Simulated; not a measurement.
# Hg4Br4S4Cu4, PBE: a self-consistent calculation at fixed positions

Program: an electronic-structure code (development build), plane waves with its own PAW datasets. The cell is strained, with displaced atoms. It was generated, and needn't be a real material.

## Input

Lengths are in Å, energies in eV and positions fractional. Keys for the starting density, mixing and convergence are left out.

```yaml
crystal:
  lattice:
    - [9.854289, 0.113918, 0.160154]
    - [0.104526, 9.359689, 0.22145]
    - [0.066212, 0.09978, 4.072665]
  atoms:
    - { symbol: Hg, position: [0.251766, 0.236898, 0.515063] }
    - { symbol: Hg, position: [0.753834, 0.784039, 0.468134] }
    - { symbol: Br, position: [0.25395, 0.965102, 0.003165] }
    - { symbol: Br, position: [0.744594, 0.024362, 0.049262] }
    - { symbol: Hg, position: [0.506234, 0.492622, 0.499219] }
    - { symbol: Hg, position: [0.995077, 0.496888, 0.486559] }
    - { symbol: S, position: [0.485575, 0.229665, 0.491712] }
    - { symbol: S, position: [0.513712, 0.756825, 0.491882] }
    - { symbol: S, position: [0.985605, 0.753308, 0.486738] }
    - { symbol: S, position: [0.027981, 0.244543, 0.505153] }
    - { symbol: Br, position: [0.252591, 0.542978, 0.984342] }
    - { symbol: Br, position: [0.744335, 0.476832, 0.969638] }
    - { symbol: Cu, position: [0.576728, 0.201149, 0.001454] }
    - { symbol: Cu, position: [0.428542, 0.80429, 0.003475] }
    - { symbol: Cu, position: [0.070182, 0.788653, 0.983597] }
    - { symbol: Cu, position: [0.936912, 0.198387, 0.013005] }
kpoints:
  mp_grid: { grid: [2, 2, 5], shift: [0.5, 0.0, 0.0] }
magnetization:
  spin_polarized: false
scf:
  occupations: { method: fermi_dirac }
  lower_state_search: "off"
hamiltonian:
  pseudopotentials: { kind: paw }
  xc: pbe
basis:
  ecutwfc: 420
```

## Result

- Free energy: -96499.0605 eV per cell, -6031.1913 eV per atom (its zero depends on the PAW datasets)
- Energy extrapolated to zero smearing: -96499.0580 eV per cell
- Valence electrons: 208
- k-points at the start of the run: 10
- Spin: not polarised

Electrons near each atom are the smooth valence density's integral over a sphere (radii in Å: Hg 1.40, Br 1.40, S 1.32, Cu 1.40). The spheres may overlap, only waves up to 11 Å⁻¹ are summed, and the values aren't ionic charges.

| Atom | Electrons |
|---|---|
| Hg 1 | 18.80 |
| Hg 2 | 18.73 |
| Br 3 | 6.19 |
| Br 4 | 6.19 |
| Hg 5 | 18.54 |
| Hg 6 | 18.60 |
| S 7 | 5.54 |
| S 8 | 5.48 |
| S 9 | 5.59 |
| S 10 | 5.65 |
| Br 11 | 6.04 |
| Br 12 | 6.05 |
| Cu 13 | 18.67 |
| Cu 14 | 18.72 |
| Cu 15 | 18.59 |
| Cu 16 | 18.48 |

Long-wave Fourier components of the smooth valence density, as its integral over the cell times exp(-iG·r), in electrons:

| h k l | d, Å | Re | Im |
|---|---|---|---|
| 1 0 0 | 9.849 | 0.17 | 0.59 |
| 0 1 0 | 9.350 | -8.91 | -0.10 |
| 1 1 0 | 6.855 | -5.47 | 2.29 |
| 1 -1 0 | 6.709 | 2.22 | 0.07 |
| 2 0 0 | 4.924 | 39.8 | -1.77 |
| 0 2 0 | 4.675 | -52.2 | 3.45 |
| 2 1 0 | 4.396 | -25.4 | 0.03 |
| 2 -1 0 | 4.319 | -19.4 | 2.92 |
| 1 2 0 | 4.259 | 3.98 | 0.41 |
| 1 -2 0 | 4.188 | -8.96 | 6.88 |
| 0 0 1 | 4.068 | 6.34 | -3.83 |
| 1 0 1 | 3.802 | 6.25 | -1.22 |
| 0 1 1 | 3.797 | 44.8 | 0.54 |
| 1 0 -1 | 3.718 | -6.14 | -0.59 |

This state isn't known to be the ground state.
